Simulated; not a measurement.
# Ge4S4, PBE: a self-consistent calculation at fixed positions

Program: an electronic-structure code (development build), plane waves with its own PAW datasets. The cell matches entry 2107064 of the Crystallography Open Database, at 1.048 times its volume per atom.

## Input

Lengths are in Å, energies in eV and positions fractional. Keys for the starting density, mixing and convergence are left out.

```yaml
crystal:
  lattice:
    - [10.634376, 0.0, 0.0]
    - [0.0, 3.698163, 0.0]
    - [0.0, 0.0, 4.364462]
  atoms:
    - { symbol: Ge, position: [0.622, 0.25, 0.373] }
    - { symbol: Ge, position: [0.878, 0.75, 0.873] }
    - { symbol: Ge, position: [0.122, 0.25, 0.127] }
    - { symbol: Ge, position: [0.378, 0.75, 0.627] }
    - { symbol: S, position: [0.8491, 0.25, 0.5011] }
    - { symbol: S, position: [0.6509, 0.75, 0.0011] }
    - { symbol: S, position: [0.3491, 0.25, 0.9989] }
    - { symbol: S, position: [0.1509, 0.75, 0.4989] }
kpoints:
  mp_grid: { grid: [2, 5, 4], shift: [0.5, 0.0, 0.0] }
magnetization:
  spin_polarized: false
scf:
  occupations: { method: fermi_dirac }
  lower_state_search: "off"
hamiltonian:
  pseudopotentials: { kind: paw }
  xc: pbe
basis:
  ecutwfc: 420
```

## Result

- Free energy: -20790.3452 eV per cell, -2598.7932 eV per atom (its zero depends on the PAW datasets)
- Energy extrapolated to zero smearing: -20790.3451 eV per cell
- Valence electrons: 80
- k-points at the start of the run: 9
- Spin: not polarised

Electrons near each atom are the smooth valence density's integral over a sphere (radii in Å: Ge 1.40, S 1.32). The spheres may overlap, only waves up to 11 Å⁻¹ are summed, and the values aren't ionic charges.

| Atom | Electrons |
|---|---|
| Ge 1 | 12.63 |
| Ge 2 | 12.63 |
| Ge 3 | 12.63 |
| Ge 4 | 12.63 |
| S 5 | 5.31 |
| S 6 | 5.31 |
| S 7 | 5.31 |
| S 8 | 5.31 |

Long-wave Fourier components of the smooth valence density, as its integral over the cell times exp(-iG·r), in electrons:

| h k l | d, Å | Re | Im |
|---|---|---|---|
| 2 0 0 | 5.317 | -3.97 | 0.00 |
| 1 0 1 | 4.038 | 13.4 | 0.00 |
| 1 0 -1 | 4.038 | 13.4 | 0.00 |
| 2 0 1 | 3.373 | -29.1 | 0.00 |
| 2 0 -1 | 3.373 | 29.1 | 0.00 |
| 2 1 0 | 3.036 | -28.5 | 0.00 |
| 2 -1 0 | 3.036 | 28.5 | 0.00 |
| 0 1 1 | 2.821 | -26.3 | 0.00 |
| 0 1 -1 | 2.821 | 26.3 | 0.00 |
| 3 0 1 | 2.752 | -8.30 | 0.00 |
| 3 0 -1 | 2.752 | -8.30 | 0.00 |
| 1 1 1 | 2.727 | -24.8 | 0.00 |
| 1 1 -1 | 2.727 | -24.8 | 0.00 |
| 1 -1 1 | 2.727 | 24.8 | 0.00 |

This state isn't known to be the ground state.
